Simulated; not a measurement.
# La4Co2In5, a composed functional: a self-consistent calculation at fixed positions

Program: an electronic-structure code (development build), plane waves with its own PAW datasets. The cell is a known structure type with other elements put in, then strained and with its atoms displaced. It was generated, and needn't be a real material.

## Input

Lengths are in Å, energies in eV and positions fractional. Keys for the starting density, mixing and convergence are left out.

```yaml
crystal:
  lattice:
    - [0.071287, 4.534787, -0.061212]
    - [8.291067, -2.136404, 0.182378]
    - [2.153628, 0.133685, -6.897927]
  atoms:
    - { symbol: La, position: [0.338439, 0.680464, 0.96118] }
    - { symbol: La, position: [0.591575, 0.304216, 0.06932] }
    - { symbol: La, position: [0.595451, 0.167554, 0.618842] }
    - { symbol: La, position: [0.386138, 0.834598, 0.377584] }
    - { symbol: Co, position: [0.245897, 0.454796, 0.384868] }
    - { symbol: Co, position: [0.78992, 0.567189, 0.629715] }
    - { symbol: In, position: [0.025003, 0.028324, 0.993354] }
    - { symbol: In, position: [0.035383, 0.118697, 0.331854] }
    - { symbol: In, position: [0.900961, 0.87548, 0.659735] }
    - { symbol: In, position: [0.243452, 0.441578, 0.724996] }
    - { symbol: In, position: [0.75396, 0.592197, 0.297453] }
kpoints:
  mp_grid: { grid: [4, 3, 3], shift: [0.5, 0.0, 0.0] }
magnetization:
  spin_polarized: false
scf:
  occupations: { method: fermi_dirac }
  lower_state_search: "off"
hamiltonian:
  pseudopotentials: { kind: paw }
  xc: { exchange: { b88: 0.4, rpw86: 0.6 }, correlation: vwn5 }
basis:
  ecutwfc: 420
```

## Result

- Free energy: -64239.7932 eV per cell, -5839.9812 eV per atom (its zero depends on the PAW datasets)
- Energy extrapolated to zero smearing: -64239.6273 eV per cell
- Valence electrons: 143
- k-points at the start of the run: 18
- Spin: not polarised

Electrons near each atom are the smooth valence density's integral over a sphere (radii in Å: La 1.40, Co 1.39, In 1.40). The spheres may overlap, only waves up to 11 Å⁻¹ are summed, and the values aren't ionic charges.

| Atom | Electrons |
|---|---|
| La 1 | 8.33 |
| La 2 | 8.34 |
| La 3 | 8.31 |
| La 4 | 8.37 |
| Co 5 | 16.76 |
| Co 6 | 16.78 |
| In 7 | 11.62 |
| In 8 | 11.88 |
| In 9 | 11.84 |
| In 10 | 11.89 |
| In 11 | 11.92 |

Long-wave Fourier components of the smooth valence density, as its integral over the cell times exp(-iG·r), in electrons:

| h k l | d, Å | Re | Im |
|---|---|---|---|
| 0 1 0 | 7.992 | -20.3 | 2.16 |
| 0 0 1 | 6.934 | -24.9 | -0.15 |
| 0 1 1 | 6.160 | 10.0 | -6.09 |
| 0 1 -1 | 4.634 | 23.0 | -2.60 |
| 1 0 0 | 4.385 | 12.7 | -1.06 |
| 1 -1 0 | 4.335 | 25.5 | 2.57 |
| 0 2 0 | 3.996 | 27.5 | -9.33 |
| 0 2 1 | 3.977 | -20.7 | 1.40 |
| 1 0 1 | 3.894 | -13.0 | -2.55 |
| 1 -1 -1 | 3.759 | -10.2 | 0.23 |
| 1 -1 1 | 3.598 | 5.45 | -2.03 |
| 0 1 2 | 3.566 | 14.5 | -3.28 |
| 1 0 -1 | 3.543 | 7.18 | -6.92 |
| 1 1 0 | 3.490 | 3.76 | 4.31 |

This state isn't known to be the ground state.
